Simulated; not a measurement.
# N4P2Li2, PBE: a self-consistent calculation at fixed positions

Program: an electronic-structure code (development build), plane waves with its own PAW datasets. The cell is strained, with displaced atoms. It was generated, and needn't be a real material.

## Input

Lengths are in Å, energies in eV and positions fractional. Keys for the starting density, mixing and convergence are left out.

```yaml
crystal:
  lattice:
    - [0.029656, 4.599814, -0.036858]
    - [4.678955, 0.029656, 0.056005]
    - [2.310738, 2.343408, -3.594047]
  atoms:
    - { symbol: "N", position: [0.381858, 0.299348, 0.763457] }
    - { symbol: "N", position: [0.683921, 0.122317, 0.276758] }
    - { symbol: "N", position: [0.863944, 0.918501, 0.756616] }
    - { symbol: "N", position: [0.039227, 0.635043, 0.247186] }
    - { symbol: P, position: [0.974145, 0.980049, 0.018034] }
    - { symbol: P, position: [0.766283, 0.266502, 0.482109] }
    - { symbol: Li, position: [0.494176, 0.516976, 0.008877] }
    - { symbol: Li, position: [0.244749, 0.73062, 0.510883] }
kpoints:
  mp_grid: { grid: [5, 5, 5], shift: [0.0, 0.0, 0.5] }
magnetization:
  spin_polarized: false
scf:
  occupations: { method: fermi_dirac }
  lower_state_search: "off"
hamiltonian:
  pseudopotentials: { kind: paw }
  xc: pbe
basis:
  ecutwfc: 420
```

## Result

- Free energy: -3462.0578 eV per cell, -432.7572 eV per atom (its zero depends on the PAW datasets)
- Energy extrapolated to zero smearing: -3462.0578 eV per cell
- Valence electrons: 36
- k-points at the start of the run: 63
- Spin: not polarised

Electrons near each atom are the smooth valence density's integral over a sphere (radii in Å: N 1.02, P 1.39, Li 1.40). The spheres may overlap, only waves up to 11 Å⁻¹ are summed, and the values aren't ionic charges.

| Atom | Electrons |
|---|---|
| N 1 | 5.12 |
| N 2 | 5.28 |
| N 3 | 5.13 |
| N 4 | 5.39 |
| P 5 | 6.89 |
| P 6 | 7.28 |
| Li 7 | 3.40 |
| Li 8 | 3.26 |

Long-wave Fourier components of the smooth valence density, as the integral over the cell of the density times exp(-iG·r), in electrons:

| h k l | d, Å | Re | Im |
|---|---|---|---|
| 0 1 0 | 3.967 | 2.36 | -1.47 |
| 1 0 1 | 3.905 | 2.97 | -3.56 |
| 0 1 1 | 3.881 | 2.01 | 3.03 |
| 1 0 0 | 3.849 | 2.44 | 3.56 |
| 0 0 1 | 3.603 | -0.09 | -0.39 |
| 1 1 1 | 3.301 | -0.63 | -0.38 |
| 1 -1 0 | 3.258 | 0.19 | -0.82 |
| 1 -1 1 | 2.451 | 5.69 | 9.92 |
| 1 1 0 | 2.441 | 4.13 | 10.9 |
| 1 1 2 | 2.427 | 4.56 | -10.4 |
| 1 -1 -1 | 2.383 | 5.73 | -9.84 |
| 0 2 1 | 2.339 | -4.72 | 0.02 |
| 2 0 1 | 2.300 | -3.34 | 0.05 |
| 0 1 -1 | 2.158 | -2.22 | -1.94 |

This state isn't known to be the ground state.
